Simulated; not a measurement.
# SnHgK2Se4, PBE: a self-consistent calculation at fixed positions

Program: an electronic-structure code (development build), plane waves with its own PAW datasets. The cell is strained, with displaced atoms. It was generated, and needn't be a real material.

## Input

Lengths are in Å, energies in eV and positions fractional. Keys for the starting density, mixing and convergence are left out.

```yaml
crystal:
  lattice:
    - [-3.946039, 3.827499, 3.416075]
    - [3.881765, -3.896663, 3.421752]
    - [4.038502, 3.989126, -3.496369]
  atoms:
    - { symbol: Sn, position: [0.489828, 0.499472, 0.995758] }
    - { symbol: Hg, position: [0.984399, 0.005597, 0.972677] }
    - { symbol: K, position: [0.463513, 0.978263, 0.48656] }
    - { symbol: K, position: [0.015188, 0.484829, 0.497725] }
    - { symbol: Se, position: [0.540055, 0.541937, 0.635797] }
    - { symbol: Se, position: [0.427604, 0.081543, 0.000846] }
    - { symbol: Se, position: [0.915997, 0.914939, 0.353783] }
    - { symbol: Se, position: [0.09539, 0.438586, 0.000412] }
kpoints:
  mp_grid: { grid: [4, 4, 3], shift: [0.5, 0.5, 0.5] }
magnetization:
  spin_polarized: false
scf:
  occupations: { method: fermi_dirac }
  lower_state_search: "off"
hamiltonian:
  pseudopotentials: { kind: paw }
  xc: pbe
basis:
  ecutwfc: 420
```

## Result

- Free energy: -44794.6683 eV per cell, -5599.3335 eV per atom (its zero depends on the PAW datasets)
- Energy extrapolated to zero smearing: -44794.6682 eV per cell
- Valence electrons: 116
- k-points at the start of the run: 24
- Spin: not polarised

Electrons near each atom are the smooth valence density's integral over a sphere (radii in Å: Sn 1.40, Hg 1.40, K 1.40, Se 1.40). The spheres may overlap, only waves up to 11 Å⁻¹ are summed, and the values aren't ionic charges.

| Atom | Electrons |
|---|---|
| Sn 1 | 12.36 |
| Hg 2 | 18.64 |
| K 3 | 7.85 |
| K 4 | 7.86 |
| Se 5 | 15.03 |
| Se 6 | 15.05 |
| Se 7 | 15.00 |
| Se 8 | 15.18 |

Long-wave Fourier components of the smooth valence density, as its integral over the cell times exp(-iG·r), in electrons:

| h k l | d, Å | Re | Im |
|---|---|---|---|
| 0 0 1 | 5.627 | 24.3 | 1.81 |
| 1 -1 0 | 5.498 | 26.5 | 3.85 |
| 1 0 -1 | 5.222 | 3.15 | -0.66 |
| 0 1 -1 | 5.197 | 3.20 | -2.04 |
| 0 1 0 | 5.128 | 3.38 | -1.65 |
| 1 0 0 | 5.095 | 3.23 | -4.79 |
| 1 -1 -1 | 3.959 | 7.10 | -0.90 |
| 1 -1 1 | 3.907 | 5.81 | 4.89 |
| 1 1 -1 | 3.418 | -12.7 | -2.15 |
| 1 0 -2 | 3.195 | 5.08 | -38.0 |
| 0 1 -2 | 3.175 | 4.68 | -36.8 |
| 0 1 1 | 3.128 | 7.44 | -30.1 |
| 2 -1 -1 | 3.124 | 5.02 | 30.2 |
| 1 -2 1 | 3.108 | 4.07 | -27.1 |

This state isn't known to be the ground state.
